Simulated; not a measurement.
# Nb2Cr4, PBE: a self-consistent calculation at fixed positions

Program: an electronic-structure code (development build), plane waves with its own PAW datasets. The cell is strained, with displaced atoms. It was generated, and needn't be a real material.

## Input

Lengths are in Å, energies in eV and positions fractional. Keys for the starting density, mixing and convergence are left out.

```yaml
crystal:
  lattice:
    - [-0.011807, 3.488969, 3.495379]
    - [3.465735, -0.008013, 3.491585]
    - [3.441914, 3.461353, 0.015808]
  atoms:
    - { symbol: Nb, position: [0.003592, 0.007778, 0.98173] }
    - { symbol: Nb, position: [0.244645, 0.251358, 0.251632] }
    - { symbol: Cr, position: [0.649637, 0.608173, 0.619002] }
    - { symbol: Cr, position: [0.110451, 0.63397, 0.629934] }
    - { symbol: Cr, position: [0.579488, 0.62574, 0.150997] }
    - { symbol: Cr, position: [0.583121, 0.112212, 0.633751] }
kpoints:
  mp_grid: { grid: [5, 5, 5], shift: [0.5, 0.5, 0.5] }
magnetization:
  spin_polarized: false
scf:
  occupations: { method: fermi_dirac }
  lower_state_search: "off"
hamiltonian:
  pseudopotentials: { kind: paw }
  xc: pbe
basis:
  ecutwfc: 420
```

## Result

- Free energy: -22615.4176 eV per cell, -3769.2363 eV per atom (its zero depends on the PAW datasets)
- Energy extrapolated to zero smearing: -22615.3082 eV per cell
- Valence electrons: 82
- k-points at the start of the run: 63
- Spin: not polarised

Electrons near each atom are the smooth valence density's integral over a sphere (radii in Å: Nb 1.40, Cr 1.40). The spheres may overlap, only waves up to 11 Å⁻¹ are summed, and the values aren't ionic charges.

| Atom | Electrons |
|---|---|
| Nb 1 | 11.41 |
| Nb 2 | 11.40 |
| Cr 3 | 13.94 |
| Cr 4 | 13.96 |
| Cr 5 | 13.95 |
| Cr 6 | 13.96 |

Long-wave Fourier components of the smooth valence density, as its integral over the cell times exp(-iG·r), in electrons:

| h k l | d, Å | Re | Im |
|---|---|---|---|
| 1 0 0 | 4.029 | -8.17 | 3.60 |
| 0 1 0 | 4.023 | -6.56 | 6.59 |
| 1 1 1 | 4.011 | -3.26 | -9.30 |
| 0 0 1 | 3.986 | -7.91 | 6.99 |
| 1 1 0 | 3.486 | -1.51 | -0.96 |
| 1 0 1 | 3.479 | -0.99 | 0.74 |
| 0 1 1 | 3.460 | 2.03 | 0.67 |
| 2 1 1 | 2.469 | 8.78 | 8.36 |
| 1 -1 0 | 2.466 | 10.1 | -2.05 |
| 1 2 1 | 2.460 | 11.0 | -3.16 |
| 0 1 -1 | 2.455 | 10.5 | -2.88 |
| 1 0 -1 | 2.451 | 10.6 | -3.99 |
| 1 1 2 | 2.441 | 10.1 | 2.67 |
| 2 0 1 | 2.106 | 13.5 | 13.4 |

This state isn't known to be the ground state.
